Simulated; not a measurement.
# Au3In2Ce2, PBE: a self-consistent calculation at fixed positions

Program: an electronic-structure code (development build), plane waves with its own PAW datasets. The cell is a crystal's, with a point defect. It was generated, and needn't be a real material.

## Input

Lengths are in Å, energies in eV and positions fractional. Keys for the starting density, mixing and convergence are left out.

```yaml
crystal:
  lattice:
    - [-3.741968, 7.180413, 3.542021]
    - [3.75219, 0.00077, 3.550704]
    - [3.699887, 3.542629, 0.053074]
  atoms:
    - { symbol: Au, position: [0.639214, 0.79407, 0.277999] }
    - { symbol: Au, position: [0.383853, 0.109713, 0.718229] }
    - { symbol: Au, position: [0.89483, 0.619884, 0.71206] }
    - { symbol: In, position: [0.001734, 0.934457, 0.063932] }
    - { symbol: In, position: [0.48363, 0.494699, 0.037477] }
    - { symbol: Ce, position: [0.244377, 0.759302, 0.508839] }
    - { symbol: Ce, position: [0.73591, 0.184356, 0.563606] }
kpoints:
  mp_grid: { grid: [2, 4, 5], shift: [0.0, 0.5, 0.0] }
magnetization:
  spin_polarized: true
scf:
  occupations: { method: fermi_dirac }
hamiltonian:
  pseudopotentials: { kind: paw }
  xc: pbe
basis:
  ecutwfc: 420
```

## Result

- Free energy: -63798.4507 eV per cell, -9114.0644 eV per atom (its zero depends on the PAW datasets)
- Energy extrapolated to zero smearing: -63798.2001 eV per cell
- Valence electrons: 107
- k-points at the start of the run: 20
- Spin: collinear
- Total spin moment of the cell: about 1.8 μB

Electrons near each atom are the smooth valence density's integral over a sphere (radii in Å: Au 1.40, In 1.40, Ce 1.40). The spheres may overlap, only waves up to 11 Å⁻¹ are summed, and the values aren't ionic charges. The spin moments are the program's own, from other spheres that don't overlap.

| Atom | Electrons | Spin moment, μB |
|---|---|---|
| Au 1 | 17.86 | 0.00 |
| Au 2 | 17.88 | -0.01 |
| Au 3 | 17.87 | 0.00 |
| In 4 | 11.43 | 0.00 |
| In 5 | 11.44 | 0.00 |
| Ce 6 | 9.28 | 0.85 |
| Ce 7 | 9.32 | 0.74 |

Long-wave Fourier components of the smooth valence density, as its integral over the cell times exp(-iG·r), in electrons:

| h k l | d, Å | Re | Im |
|---|---|---|---|
| 1 0 0 | 8.346 | -11.1 | 11.3 |
| 0 1 1 | 4.458 | 12.5 | -4.27 |
| 0 1 0 | 4.279 | 7.22 | 19.1 |
| 1 0 1 | 4.275 | 10.3 | 5.49 |
| 1 1 1 | 4.181 | 7.23 | -15.6 |
| 1 -1 0 | 4.177 | 8.37 | -18.6 |
| 2 0 0 | 4.173 | 7.70 | 14.3 |
| 0 0 1 | 4.099 | -4.14 | 11.2 |
| 1 -1 -1 | 3.723 | -8.48 | 19.6 |
| 2 0 1 | 3.566 | -11.2 | -1.38 |
| 1 1 0 | 3.521 | -11.5 | 2.44 |
| 2 -1 0 | 3.357 | -16.2 | -6.55 |
| 2 1 1 | 3.283 | -7.51 | -11.9 |
| 1 0 -1 | 3.279 | -7.49 | -9.28 |

This state isn't known to be the ground state. An open f shell has many self-consistent states, and a run often ends in a higher one.
